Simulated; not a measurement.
# Ba3In2O6, r2SCAN: a self-consistent calculation at fixed positions

Program: an electronic-structure code (development build), plane waves with its own PAW datasets. The cell is strained, with displaced atoms. It was generated, and needn't be a real material.

## Input

Lengths are in Å, energies in eV and positions fractional. Keys for the starting density, mixing and convergence are left out.

```yaml
crystal:
  lattice:
    - [0.096282, 4.215012, 0.069634]
    - [4.129031, 0.096282, -0.009444]
    - [2.137085, 1.97553, -10.816268]
  atoms:
    - { symbol: Ba, position: [0.508174, 0.508414, 0.999174] }
    - { symbol: In, position: [0.111057, 0.098084, 0.78525] }
    - { symbol: In, position: [0.897981, 0.910508, 0.199117] }
    - { symbol: O, position: [0.177851, 0.213955, 0.594089] }
    - { symbol: O, position: [0.816445, 0.827181, 0.390088] }
    - { symbol: Ba, position: [0.711456, 0.678164, 0.630009] }
    - { symbol: Ba, position: [0.348487, 0.310634, 0.373285] }
    - { symbol: O, position: [0.103021, 0.570382, 0.82669] }
    - { symbol: O, position: [0.585483, 0.065398, 0.835536] }
    - { symbol: O, position: [0.908313, 0.425687, 0.171198] }
    - { symbol: O, position: [0.418096, 0.929104, 0.167424] }
kpoints:
  mp_grid: { grid: [4, 5, 2], shift: [0.5, 0.5, 0.5] }
magnetization:
  spin_polarized: false
scf:
  occupations: { method: cold, width: 0.0631 }
  lower_state_search: "off"
hamiltonian:
  pseudopotentials: { kind: paw }
  xc: r2scan
basis:
  ecutwfc: 500
```

## Result

- Free energy: -32539.0086 eV per cell, -2958.0917 eV per atom (its zero depends on the PAW datasets)
- Energy extrapolated to zero smearing: -32539.0086 eV per cell
- Valence electrons: 92
- k-points at the start of the run: 20
- Spin: not polarised

Electrons near each atom are the smooth valence density's integral over a sphere (radii in Å: Ba 1.40, In 1.40, O 0.95). The spheres may overlap, only waves up to 11 Å⁻¹ are summed, and the values aren't ionic charges.

| Atom | Electrons |
|---|---|
| Ba 1 | 7.42 |
| In 2 | 11.73 |
| In 3 | 11.80 |
| O 4 | 5.68 |
| O 5 | 5.66 |
| Ba 6 | 7.38 |
| Ba 7 | 7.40 |
| O 8 | 5.70 |
| O 9 | 5.68 |
| O 10 | 5.71 |
| O 11 | 5.70 |

Long-wave Fourier components of the smooth valence density, as its integral over the cell times exp(-iG·r), in electrons:

| h k l | d, Å | Re | Im |
|---|---|---|---|
| 0 0 1 | 10.842 | 5.15 | -0.05 |
| 0 0 2 | 5.421 | -20.5 | -1.30 |
| 1 0 0 | 4.159 | 8.61 | 0.61 |
| 1 0 1 | 4.107 | 7.94 | 1.41 |
| 0 1 1 | 4.057 | 7.53 | 0.12 |
| 0 1 0 | 4.049 | 9.37 | -0.71 |
| 1 0 -1 | 3.692 | -13.2 | -0.46 |
| 0 0 3 | 3.614 | -17.7 | -1.47 |
| 0 1 2 | 3.592 | -11.0 | 0.07 |
| 1 0 2 | 3.586 | -9.95 | -2.89 |
| 0 1 -1 | 3.574 | -9.19 | 2.61 |
| 1 0 -2 | 3.072 | -16.4 | 2.97 |
| 1 1 1 | 3.017 | 16.1 | -1.95 |
| 0 1 3 | 2.998 | -14.9 | -1.17 |

This state isn't known to be the ground state.
